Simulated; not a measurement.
# Li6P2O8Cl12Sn4, r2SCAN: a self-consistent calculation at fixed positions

Program: an electronic-structure code (development build), plane waves with its own PAW datasets. The cell is a stack of two films. It was generated, and needn't be a real material.

## Input

Lengths are in Å, energies in eV and positions fractional. Keys for the starting density, mixing and convergence are left out.

```yaml
crystal:
  lattice:
    - [5.301072, -0.033682, 0.125241]
    - [0.054354, -8.505975, -0.225097]
    - [0.375731, 0.418474, 15.686453]
  atoms:
    - { symbol: Li, position: [0.727322, 0.944021, 0.182375] }
    - { symbol: Li, position: [0.206968, 0.088922, 0.105433] }
    - { symbol: Li, position: [0.719942, 0.659088, 0.064643] }
    - { symbol: Li, position: [0.215432, 0.398242, 0.207802] }
    - { symbol: Li, position: [0.714731, 0.297862, 0.116823] }
    - { symbol: Li, position: [0.23782, 0.732633, 0.159916] }
    - { symbol: P, position: [0.731119, 0.018356, 0.005903] }
    - { symbol: P, position: [0.244583, 0.468046, 0.034201] }
    - { symbol: O, position: [0.601846, 0.081369, 0.076298] }
    - { symbol: O, position: [0.13947, 0.955479, 0.196397] }
    - { symbol: O, position: [0.614734, 0.413563, 0.218859] }
    - { symbol: O, position: [0.142426, 0.624277, 0.066653] }
    - { symbol: O, position: [0.62907, 0.70765, 0.17077] }
    - { symbol: O, position: [0.130192, 0.323141, 0.117713] }
    - { symbol: O, position: [0.552139, 0.485086, 0.036196] }
    - { symbol: O, position: [0.064584, 0.003081, 0.005191] }
    - { symbol: Cl, position: [0.902509, 0.684127, 0.53396] }
    - { symbol: Cl, position: [0.406377, 0.985055, 0.594419] }
    - { symbol: Cl, position: [0.416381, 0.79489, 0.945954] }
    - { symbol: Cl, position: [0.918441, 0.489153, 0.892929] }
    - { symbol: Cl, position: [0.391143, 0.753462, 0.354196] }
    - { symbol: Cl, position: [0.884383, 0.873325, 0.779599] }
    - { symbol: Cl, position: [0.924244, 0.083381, 0.421775] }
    - { symbol: Cl, position: [0.410651, 0.593032, 0.711525] }
    - { symbol: Sn, position: [0.693519, 0.594031, 0.417698] }
    - { symbol: Sn, position: [0.152562, 0.048613, 0.717437] }
    - { symbol: Sn, position: [0.641059, 0.247762, 0.339216] }
    - { symbol: Sn, position: [0.210229, 0.427604, 0.774367] }
    - { symbol: Cl, position: [0.919786, 0.467336, 0.290333] }
    - { symbol: Cl, position: [0.391544, 0.209658, 0.819581] }
    - { symbol: Cl, position: [0.455703, 0.399604, 0.46249] }
    - { symbol: Cl, position: [0.948067, 0.262615, 0.660763] }
kpoints:
  mp_grid: { grid: [4, 2, 2], shift: [0.5, 0.0, 0.0] }
magnetization:
  spin_polarized: false
scf:
  occupations: { method: fermi_dirac, width: 0.0779 }
  lower_state_search: "off"
hamiltonian:
  pseudopotentials: { kind: paw }
  xc: r2scan
basis:
  ecutwfc: 500
```

## Result

- Free energy: -44459.3739 eV per cell, -1389.3554 eV per atom (its zero depends on the PAW datasets)
- Energy extrapolated to zero smearing: -44459.0912 eV per cell
- Valence electrons: 216
- k-points at the start of the run: 8
- Spin: not polarised

Electrons near each atom are the smooth valence density's integral over a sphere (radii in Å: Li 1.40, P 1.39, O 0.95, Cl 1.28, Sn 1.40). The spheres may overlap, only waves up to 11 Å⁻¹ are summed, and the values aren't ionic charges.

| Atom | Electrons |
|---|---|
| Li 1 | 2.64 |
| Li 2 | 3.59 |
| Li 3 | 3.93 |
| Li 4 | 4.31 |
| Li 5 | 3.16 |
| Li 6 | 3.40 |
| P 7 | 6.93 |
| P 8 | 6.84 |
| O 9 | 6.09 |
| O 10 | 5.44 |
| O 11 | 5.52 |
| O 12 | 5.94 |
| O 13 | 5.46 |
| O 14 | 5.66 |
| O 15 | 5.74 |
| O 16 | 5.58 |
| Cl 17 | 6.24 |
| Cl 18 | 6.21 |
| Cl 19 | 6.10 |
| Cl 20 | 6.16 |
| Cl 21 | 6.16 |
| Cl 22 | 6.22 |
| Cl 23 | 6.18 |
| Cl 24 | 6.42 |
| Sn 25 | 12.44 |
| Sn 26 | 12.40 |
| Sn 27 | 12.16 |
| Sn 28 | 12.65 |
| Cl 29 | 6.33 |
| Cl 30 | 6.33 |
| Cl 31 | 6.38 |
| Cl 32 | 6.26 |

Long-wave Fourier components of the smooth valence density, as its integral over the cell times exp(-iG·r), in electrons:

| h k l | d, Å | Re | Im |
|---|---|---|---|
| 0 0 1 | 15.656 | 13.1 | -12.8 |
| 0 1 0 | 8.496 | -17.9 | -10.3 |
| 0 0 2 | 7.828 | -12.9 | -5.21 |
| 0 1 -1 | 7.641 | -0.26 | -11.4 |
| 0 1 1 | 7.305 | 5.47 | 15.4 |
| 0 1 -2 | 5.917 | -2.25 | 34.2 |
| 0 1 2 | 5.609 | 1.96 | 1.79 |
| 1 0 0 | 5.296 | -3.14 | -3.78 |
| 0 0 3 | 5.219 | 8.17 | -47.3 |
| 1 0 1 | 5.092 | 36.5 | 0.40 |
| 1 0 -1 | 4.945 | -27.5 | -33.7 |
| 0 1 -3 | 4.557 | 19.1 | -14.4 |
| 1 1 0 | 4.524 | 9.84 | -12.5 |
| 1 0 2 | 4.488 | -27.1 | 8.06 |

This state isn't known to be the ground state.
